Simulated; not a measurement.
# B2Co3Hf, PBE with spin-orbit coupling: a self-consistent calculation at fixed positions

Program: an electronic-structure code (development build), plane waves with its own PAW datasets. The cell is strained, with displaced atoms. It was generated, and needn't be a real material.

## Input

Lengths are in Å, energies in eV and positions fractional. Keys for the starting density, mixing and convergence are left out.

```yaml
crystal:
  lattice:
    - [2.450604, 4.201356, 0.010073]
    - [-2.439247, 4.1948, -0.003265]
    - [0.008367, 0.002465, 3.047285]
  atoms:
    - { symbol: B, position: [0.368164, 0.334118, 0.032739] }
    - { symbol: B, position: [0.68275, 0.660635, 0.026222] }
    - { symbol: Co, position: [0.501802, 0.488156, 0.485683], spin: 3, spin_axis: [0.00275, 0.00081, 1.0] }
    - { symbol: Co, position: [0.500227, 0.007459, 0.516086], spin: 3, spin_axis: [0.00275, 0.00081, 1.0] }
    - { symbol: Co, position: [0.018516, 0.47201, 0.520929], spin: 3, spin_axis: [0.00275, 0.00081, 1.0] }
    - { symbol: Hf, position: [0.007719, 0.992002, 0.987139] }
kpoints:
  mp_grid: { grid: [4, 4, 6], shift: [0.5, 0.5, 0.0] }
magnetization:
  noncollinear: true
  spin_orbit: true
scf:
  occupations: { method: fermi_dirac }
hamiltonian:
  pseudopotentials: { kind: paw_fr }
  xc: pbe
basis:
  ecutwfc: 420
```

## Result

- Free energy: -31434.1537 eV per cell, -5239.0256 eV per atom (its zero depends on the PAW datasets)
- Energy extrapolated to zero smearing: -31434.1082 eV per cell
- Valence electrons: 83
- k-points at the start of the run: 96
- Spin: spinor wavefunctions, with every site's spin moment under 0.01 μB

Electrons near each atom are the smooth valence density's integral over a sphere (radii in Å: B 1.15, Co 1.39, Hf 1.40). The spheres may overlap, only waves up to 11 Å⁻¹ are summed, and the values aren't ionic charges.

| Atom | Electrons |
|---|---|
| B 1 | 3.29 |
| B 2 | 3.02 |
| Co 3 | 17.72 |
| Co 4 | 17.54 |
| Co 5 | 17.48 |
| Hf 6 | 23.88 |

Long-wave Fourier components of the smooth valence density, as its integral over the cell times exp(-iG·r), in electrons:

| h k l | d, Å | Re | Im |
|---|---|---|---|
| 1 0 0 | 4.230 | 3.98 | -2.16 |
| 0 1 0 | 4.221 | 4.42 | -3.30 |
| 1 1 0 | 4.198 | 4.58 | 1.05 |
| 0 0 1 | 3.047 | -17.7 | 2.67 |
| 1 0 1 | 2.479 | 25.5 | 3.41 |
| 0 1 -1 | 2.475 | 24.8 | 1.93 |
| 1 1 1 | 2.468 | 25.4 | -2.72 |
| 1 0 -1 | 2.466 | 24.9 | -2.19 |
| 0 1 1 | 2.466 | 25.0 | 6.16 |
| 1 1 -1 | 2.464 | 25.0 | 1.84 |
| 1 -1 0 | 2.445 | 5.81 | -0.04 |
| 2 1 0 | 2.432 | 5.30 | -1.79 |
| 1 2 0 | 2.426 | 5.19 | 2.62 |
| 2 0 0 | 2.115 | 42.1 | -3.60 |

This state isn't known to be the ground state.
